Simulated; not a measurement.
# Cu2Nb4S8, r2SCAN: a self-consistent calculation at fixed positions

Program: an electronic-structure code (development build), plane waves with its own PAW datasets. The cell is a known structure type with other elements put in, then strained and with its atoms displaced. It was generated, and needn't be a real material.

## Input

Lengths are in Å, energies in eV and positions fractional. Keys for the starting density, mixing and convergence are left out.

```yaml
crystal:
  lattice:
    - [-0.002073, 4.924806, 5.07066]
    - [5.440366, -0.207506, 5.276093]
    - [5.150604, 4.840476, 0.082257]
  atoms:
    - { symbol: Cu, position: [0.127098, 0.119105, 0.152649] }
    - { symbol: Cu, position: [0.844916, 0.880453, 0.894159] }
    - { symbol: Nb, position: [0.474948, 0.526143, 0.507257] }
    - { symbol: Nb, position: [0.024996, 0.469836, 0.508991] }
    - { symbol: Nb, position: [0.4888, 0.492648, 0.036761] }
    - { symbol: Nb, position: [0.483402, 0.028161, 0.481767] }
    - { symbol: S, position: [0.254786, 0.250193, 0.237433] }
    - { symbol: S, position: [0.27304, 0.738333, 0.747555] }
    - { symbol: S, position: [0.25637, 0.261941, 0.721391] }
    - { symbol: S, position: [0.743343, 0.255784, 0.750384] }
    - { symbol: S, position: [0.76245, 0.24681, 0.229293] }
    - { symbol: S, position: [0.760481, 0.743181, 0.750238] }
    - { symbol: S, position: [0.2141, 0.750524, 0.252846] }
    - { symbol: S, position: [0.741988, 0.760575, 0.273072] }
kpoints:
  mp_grid: { grid: [3, 3, 3], shift: [0.5, 0.0, 0.0] }
magnetization:
  spin_polarized: false
scf:
  occupations: { method: fermi_dirac, width: 0.0161 }
  lower_state_search: "off"
hamiltonian:
  pseudopotentials: { kind: paw }
  xc: r2scan
basis:
  ecutwfc: 500
```

## Result

- Free energy: -38775.8677 eV per cell, -2769.7048 eV per atom (its zero depends on the PAW datasets)
- Energy extrapolated to zero smearing: -38775.8645 eV per cell
- Valence electrons: 138
- k-points at the start of the run: 14
- Spin: not polarised

Electrons near each atom are the smooth valence density's integral over a sphere (radii in Å: Cu 1.40, Nb 1.40, S 1.32). The spheres may overlap, only waves up to 11 Å⁻¹ are summed, and the values aren't ionic charges.

| Atom | Electrons |
|---|---|
| Cu 1 | 19.01 |
| Cu 2 | 18.78 |
| Nb 3 | 11.18 |
| Nb 4 | 11.41 |
| Nb 5 | 11.29 |
| Nb 6 | 11.26 |
| S 7 | 5.77 |
| S 8 | 5.51 |
| S 9 | 5.69 |
| S 10 | 5.43 |
| S 11 | 5.55 |
| S 12 | 5.42 |
| S 13 | 5.50 |
| S 14 | 5.52 |

Long-wave Fourier components of the smooth valence density, as its integral over the cell times exp(-iG·r), in electrons:

| h k l | d, Å | Re | Im |
|---|---|---|---|
| 0 1 0 | 6.194 | 3.70 | -2.63 |
| 1 0 0 | 5.880 | 1.24 | -3.01 |
| 1 1 1 | 5.868 | -3.43 | 1.11 |
| 0 0 1 | 5.756 | 1.87 | -6.03 |
| 0 1 1 | 5.284 | 0.09 | -0.68 |
| 1 1 0 | 5.125 | -2.45 | 2.66 |
| 1 0 1 | 4.980 | -4.39 | 6.14 |
| 1 2 1 | 3.783 | -31.7 | -0.69 |
| 1 -1 0 | 3.729 | 31.7 | 6.19 |
| 0 1 -1 | 3.612 | 31.2 | 6.13 |
| 1 0 -1 | 3.583 | 30.5 | 8.93 |
| 2 1 1 | 3.533 | -30.2 | -4.57 |
| 1 1 2 | 3.527 | -30.6 | 1.16 |
| 0 2 1 | 3.269 | -32.9 | 3.92 |

This state isn't known to be the ground state.
